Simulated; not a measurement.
# NdRh2Ge2, PBE: a self-consistent calculation at fixed positions

Program: an electronic-structure code (development build), plane waves with its own PAW datasets. The cell matches entry 1526433 of the Crystallography Open Database, at 1.032 times its volume per atom.

## Input

Lengths are in Å, energies in eV and positions fractional. Keys for the starting density, mixing and convergence are left out.

```yaml
crystal:
  lattice:
    - [-2.09871094, 2.09871094, 5.23692307]
    - [2.09871094, -2.09871094, 5.23692307]
    - [2.09871094, 2.09871094, -5.23692307]
  atoms:
    - { symbol: Nd, position: [0.0, 0.0, 0.0] }
    - { symbol: Rh, position: [0.75, 0.25, 0.5] }
    - { symbol: Rh, position: [0.25, 0.75, 0.5] }
    - { symbol: Ge, position: [0.3755, 0.3755, 0.0] }
    - { symbol: Ge, position: [0.6245, 0.6245, 0.0] }
kpoints:
  mp_grid: { grid: [5, 5, 6], shift: [0.0, 0.0, 0.0] }
magnetization:
  spin_polarized: true
scf:
  occupations: { method: fermi_dirac }
hamiltonian:
  pseudopotentials: { kind: paw }
  xc: pbe
basis:
  ecutwfc: 420
```

## Result

- Free energy: -28731.1113 eV per cell, -5746.2223 eV per atom (its zero depends on the PAW datasets)
- Energy extrapolated to zero smearing: -28731.0326 eV per cell
- Valence electrons: 76
- k-points at the start of the run: 48
- Spin: collinear
- Total spin moment of the cell: about 3.5 μB

Electrons near each atom are the smooth valence density's integral over a sphere (radii in Å: Nd 1.40, Rh 1.40, Ge 1.40). The spheres may overlap, only waves up to 11 Å⁻¹ are summed, and the values aren't ionic charges. The spin moments are the program's own, from other spheres that don't overlap.

| Atom | Electrons | Spin moment, μB |
|---|---|---|
| Nd 1 | 11.53 | 3.31 |
| Rh 2 | 16.43 | 0.00 |
| Rh 3 | 16.43 | 0.00 |
| Ge 4 | 13.33 | 0.00 |
| Ge 5 | 13.33 | 0.00 |

Long-wave Fourier components of the smooth valence density, as its integral over the cell times exp(-iG·r), in electrons:

| h k l | d, Å | Re | Im |
|---|---|---|---|
| 1 1 -1 | 5.237 | -18.3 | 0.00 |
| 0 1 0 | 3.896 | -6.97 | 0.00 |
| 0 1 -1 | 3.896 | -6.97 | 0.00 |
| 1 0 0 | 3.896 | -6.97 | 0.00 |
| 1 0 -1 | 3.896 | -6.97 | 0.00 |
| 0 0 1 | 2.968 | 4.40 | 0.00 |
| 1 -1 0 | 2.968 | 4.40 | 0.00 |
| 1 2 -2 | 2.684 | 18.3 | 0.00 |
| 1 2 -1 | 2.684 | 18.3 | 0.00 |
| 2 1 -2 | 2.684 | 18.3 | 0.00 |
| 2 1 -1 | 2.684 | 18.3 | 0.00 |
| 2 2 -2 | 2.619 | 6.29 | 0.00 |
| 2 0 -1 | 2.582 | 24.0 | 0.00 |
| 0 2 -1 | 2.582 | 24.0 | 0.00 |

This state isn't known to be the ground state. An open f shell has many self-consistent states, and a run often ends in a higher one.
